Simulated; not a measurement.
# V4O4Cl4H4, PBE +U: a self-consistent calculation at fixed positions

Program: an electronic-structure code (development build), plane waves with its own PAW datasets. The cell is a known structure type with other elements put in, at an estimated volume. It was generated, and needn't be a real material.

## Input

Lengths are in Å, energies in eV and positions fractional. Keys for the starting density, mixing and convergence are left out.

```yaml
crystal:
  lattice:
    - [3.71066235, 0.0, 4.94981139]
    - [0.0, 6.73111503, 0.0]
    - [-2.64718091, 0.0, 4.94981139]
  atoms:
    - { symbol: V, position: [0.03201, 0.11772, 0.25376] }
    - { symbol: V, position: [0.96799, 0.61772, 0.24624] }
    - { symbol: V, position: [0.96799, 0.88228, 0.74624] }
    - { symbol: V, position: [0.03201, 0.38228, 0.75376] }
    - { symbol: O, position: [0.8807, 0.1478, 0.6511] }
    - { symbol: O, position: [0.1193, 0.6478, 0.8489] }
    - { symbol: O, position: [0.1193, 0.8522, 0.3489] }
    - { symbol: O, position: [0.8807, 0.3522, 0.1511] }
    - { symbol: Cl, position: [0.3115, 0.0907, 0.8219] }
    - { symbol: Cl, position: [0.6885, 0.5907, 0.6781] }
    - { symbol: Cl, position: [0.6885, 0.9093, 0.1781] }
    - { symbol: Cl, position: [0.3115, 0.4093, 0.3219] }
    - { symbol: H, position: [0.674, 0.128, 0.854] }
    - { symbol: H, position: [0.326, 0.628, 0.646] }
    - { symbol: H, position: [0.326, 0.872, 0.146] }
    - { symbol: H, position: [0.674, 0.372, 0.354] }
kpoints:
  mp_grid: { grid: [3, 3, 4], shift: [0.5, 0.0, 0.5] }
magnetization:
  spin_polarized: true
scf:
  occupations: { method: fermi_dirac }
hamiltonian:
  pseudopotentials: { kind: paw }
  xc: pbe
  hubbard:
    projectors: all-electron-ortho-atomic
    sites: [{ species: V, l: d, u_eff: 3.04 }]
basis:
  ecutwfc: 420
```

## Result

- Free energy: -18299.0127 eV per cell, -1143.6883 eV per atom (its zero depends on the PAW datasets)
- Energy extrapolated to zero smearing: -18299.0125 eV per cell
- Valence electrons: 108
- k-points at the start of the run: 18 (the crystal's symmetry wasn't imposed)
- Spin: collinear
- Total spin moment of the cell: about 0.0 μB

Electrons near each atom are the smooth valence density's integral over a sphere (radii in Å: V 1.40, O 0.95, Cl 1.28, H 0.66). The spheres may overlap, only waves up to 11 Å⁻¹ are summed, and the values aren't ionic charges. The spin moments are the program's own, from other spheres that don't overlap.

| Atom | Electrons | Spin moment, μB |
|---|---|---|
| V 1 | 12.41 | 2.09 |
| V 2 | 12.41 | 2.09 |
| V 3 | 12.41 | -2.09 |
| V 4 | 12.41 | -2.09 |
| O 5 | 5.74 | -0.01 |
| O 6 | 5.74 | -0.01 |
| O 7 | 5.74 | 0.01 |
| O 8 | 5.74 | 0.01 |
| Cl 9 | 6.30 | 0.02 |
| Cl 10 | 6.30 | 0.02 |
| Cl 11 | 6.30 | -0.02 |
| Cl 12 | 6.30 | -0.02 |
| H 13 | 0.53 | 0.01 |
| H 14 | 0.53 | 0.01 |
| H 15 | 0.53 | -0.01 |
| H 16 | 0.53 | -0.01 |

Long-wave Fourier components of the smooth valence density, as its integral over the cell times exp(-iG·r), in electrons:

| h k l | d, Å | Re | Im |
|---|---|---|---|
| 1 0 0 | 5.606 | 49.8 | 0.00 |
| 1 1 0 | 4.308 | -2.21 | 0.00 |
| 1 -1 0 | 4.308 | 2.21 | 0.00 |
| 0 1 1 | 4.058 | 0.28 | 0.00 |
| 0 1 -1 | 4.058 | 0.28 | 0.00 |
| 1 1 1 | 3.988 | -9.54 | 0.00 |
| 1 -1 1 | 3.988 | -9.54 | 0.00 |
| 0 2 0 | 3.366 | 4.57 | 0.00 |
| 1 2 0 | 2.886 | -2.73 | 0.00 |
| 1 -2 0 | 2.886 | -2.73 | 0.00 |
| 1 1 -1 | 2.861 | -4.67 | 0.00 |
| 1 -1 -1 | 2.861 | -4.67 | 0.00 |
| 0 2 1 | 2.807 | -6.59 | 0.00 |
| 0 2 -1 | 2.807 | 6.59 | 0.00 |

This state isn't known to be the ground state.
